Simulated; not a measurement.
# GaFeGeHV2Cl2O2, r2SCAN: a self-consistent calculation at fixed positions

Program: an electronic-structure code (development build), plane waves with its own PAW datasets. The cell is a stack of two films. It was generated, and needn't be a real material.

## Input

Lengths are in Å, energies in eV and positions fractional. Keys for the starting density, mixing and convergence are left out.

```yaml
crystal:
  lattice:
    - [3.784177, -0.000825, -0.000332]
    - [0.951854, 3.291592, -0.000792]
    - [-0.001188, -0.002911, 13.524636]
  atoms:
    - { symbol: Ga, position: [0.815455, 0.662845, 0.28316] }
    - { symbol: Fe, position: [0.134102, 0.998023, 0.094806] }
    - { symbol: Ge, position: [0.482768, 0.359909, 0.257594] }
    - { symbol: H, position: [0.859265, 0.703423, 0.050892] }
    - { symbol: V, position: [0.770651, 0.474492, 0.889189] }
    - { symbol: V, position: [0.310464, 0.994148, 0.754974] }
    - { symbol: Cl, position: [0.801032, 0.985545, 0.450498] }
    - { symbol: Cl, position: [0.277981, 0.460736, 0.647099] }
    - { symbol: O, position: [0.802704, 0.996892, 0.803601] }
    - { symbol: O, position: [0.265681, 0.504073, 0.862079] }
kpoints:
  mp_grid: { grid: [5, 6, 2], shift: [0.0, 0.5, 0.5] }
magnetization:
  spin_polarized: false
scf:
  occupations: { method: methfessel_paxton, width: 0.2387 }
  lower_state_search: "off"
hamiltonian:
  pseudopotentials: { kind: paw }
  xc: r2scan
basis:
  ecutwfc: 500
```

## Result

- Free energy: -21728.5926 eV per cell, -2172.8593 eV per atom (its zero depends on the PAW datasets)
- Energy extrapolated to zero smearing: -21728.5957 eV per cell
- Valence electrons: 96
- k-points at the start of the run: 30
- Spin: not polarised

Electrons near each atom are the smooth valence density's integral over a sphere (radii in Å: Ga 1.40, Fe 1.40, Ge 1.40, H 0.66, V 1.40, Cl 1.28, O 0.95). The spheres may overlap, only waves up to 11 Å⁻¹ are summed, and the values aren't ionic charges.

| Atom | Electrons |
|---|---|
| Ga 1 | 12.73 |
| Fe 2 | 15.01 |
| Ge 3 | 13.56 |
| H 4 | 0.60 |
| V 5 | 12.47 |
| V 6 | 12.56 |
| Cl 7 | 6.14 |
| Cl 8 | 6.34 |
| O 9 | 5.76 |
| O 10 | 5.74 |

Long-wave Fourier components of the smooth valence density, as its integral over the cell times exp(-iG·r), in electrons:

| h k l | d, Å | Re | Im |
|---|---|---|---|
| 0 0 1 | 13.525 | 15.9 | -1.09 |
| 0 0 2 | 6.762 | -28.8 | 10.7 |
| 0 0 3 | 4.508 | -8.04 | 2.44 |
| 1 0 0 | 3.635 | 1.72 | -0.62 |
| 1 0 -1 | 3.511 | -2.03 | -4.51 |
| 1 0 1 | 3.511 | 16.5 | -5.80 |
| 0 0 4 | 3.381 | 3.11 | -16.2 |
| 0 1 0 | 3.292 | 0.42 | -0.40 |
| 1 0 -2 | 3.202 | 36.2 | 5.52 |
| 1 0 2 | 3.202 | -9.57 | -3.14 |
| 0 1 -1 | 3.199 | 0.07 | -5.72 |
| 0 1 1 | 3.198 | 3.40 | 3.28 |
| 0 1 -2 | 2.960 | 7.62 | 17.5 |
| 0 1 2 | 2.959 | 4.12 | -15.8 |

This state isn't known to be the ground state.
